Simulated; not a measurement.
# Bi2F4BrEr, a composed functional: a self-consistent calculation at fixed positions

Program: an electronic-structure code (development build), plane waves with its own PAW datasets. The cell is a known structure type with other elements put in, at an estimated volume. It was generated, and needn't be a real material.

## Input

Lengths are in Å, energies in eV and positions fractional. Keys for the starting density, mixing and convergence are left out.

```yaml
crystal:
  lattice:
    - [3.90265, 0.0, 0.0]
    - [0.0, 3.90265, 0.0]
    - [0.0, 0.0, 9.24349]
  atoms:
    - { symbol: Bi, position: [0.5, 0.5, 0.7285] }
    - { symbol: Bi, position: [0.5, 0.5, 0.2715] }
    - { symbol: F, position: [0.5, 0.0, 0.85] }
    - { symbol: F, position: [0.0, 0.5, 0.85] }
    - { symbol: F, position: [0.5, 0.0, 0.15] }
    - { symbol: F, position: [0.0, 0.5, 0.15] }
    - { symbol: Br, position: [0.0, 0.0, 0.5] }
    - { symbol: Er, position: [0.0, 0.0, 0.0] }
kpoints:
  mp_grid: { grid: [5, 5, 2], shift: [0.5, 0.5, 0.0] }
magnetization:
  spin_polarized: false
scf:
  occupations: { method: cold, width: 0.2469 }
hamiltonian:
  pseudopotentials: { kind: paw }
  xc: { exchange: r2scan, correlation: pbesol }
basis:
  ecutwfc: 500
```

## Result

- Free energy: -43006.0419 eV per cell, -5375.7552 eV per atom (its zero depends on the PAW datasets)
- Energy extrapolated to zero smearing: -43005.9801 eV per cell
- Valence electrons: 87
- k-points at the start of the run: 26 (the crystal's symmetry wasn't imposed)
- Spin: not polarised

Electrons near each atom are the smooth valence density's integral over a sphere (radii in Å: Bi 1.40, F 0.96, Br 1.40, Er 1.40). The spheres may overlap, only waves up to 11 Å⁻¹ are summed, and the values aren't ionic charges.

| Atom | Electrons |
|---|---|
| Bi 1 | 12.74 |
| Bi 2 | 12.74 |
| F 3 | 6.82 |
| F 4 | 6.82 |
| F 5 | 6.82 |
| F 6 | 6.82 |
| Br 7 | 6.06 |
| Er 8 | 20.05 |

Long-wave Fourier components of the smooth valence density, as its integral over the cell times exp(-iG·r), in electrons:

| h k l | d, Å | Re | Im |
|---|---|---|---|
| 0 0 1 | 9.243 | 26.6 | 0.00 |
| 0 0 2 | 4.622 | -5.87 | 0.00 |
| 0 1 0 | 3.903 | 1.11 | 0.00 |
| 1 0 0 | 3.903 | 1.12 | 0.00 |
| 0 1 1 | 3.595 | 14.8 | 0.00 |
| 0 1 -1 | 3.595 | 14.8 | 0.00 |
| 1 0 1 | 3.595 | 14.8 | 0.00 |
| 1 0 -1 | 3.595 | 14.8 | 0.00 |
| 0 0 3 | 3.081 | -2.68 | 0.00 |
| 0 1 2 | 2.982 | 32.4 | 0.00 |
| 0 1 -2 | 2.982 | 32.4 | 0.00 |
| 1 0 2 | 2.982 | 32.4 | 0.00 |
| 1 0 -2 | 2.982 | 32.4 | 0.00 |
| 1 1 0 | 2.760 | 9.81 | 0.00 |

This state isn't known to be the ground state.
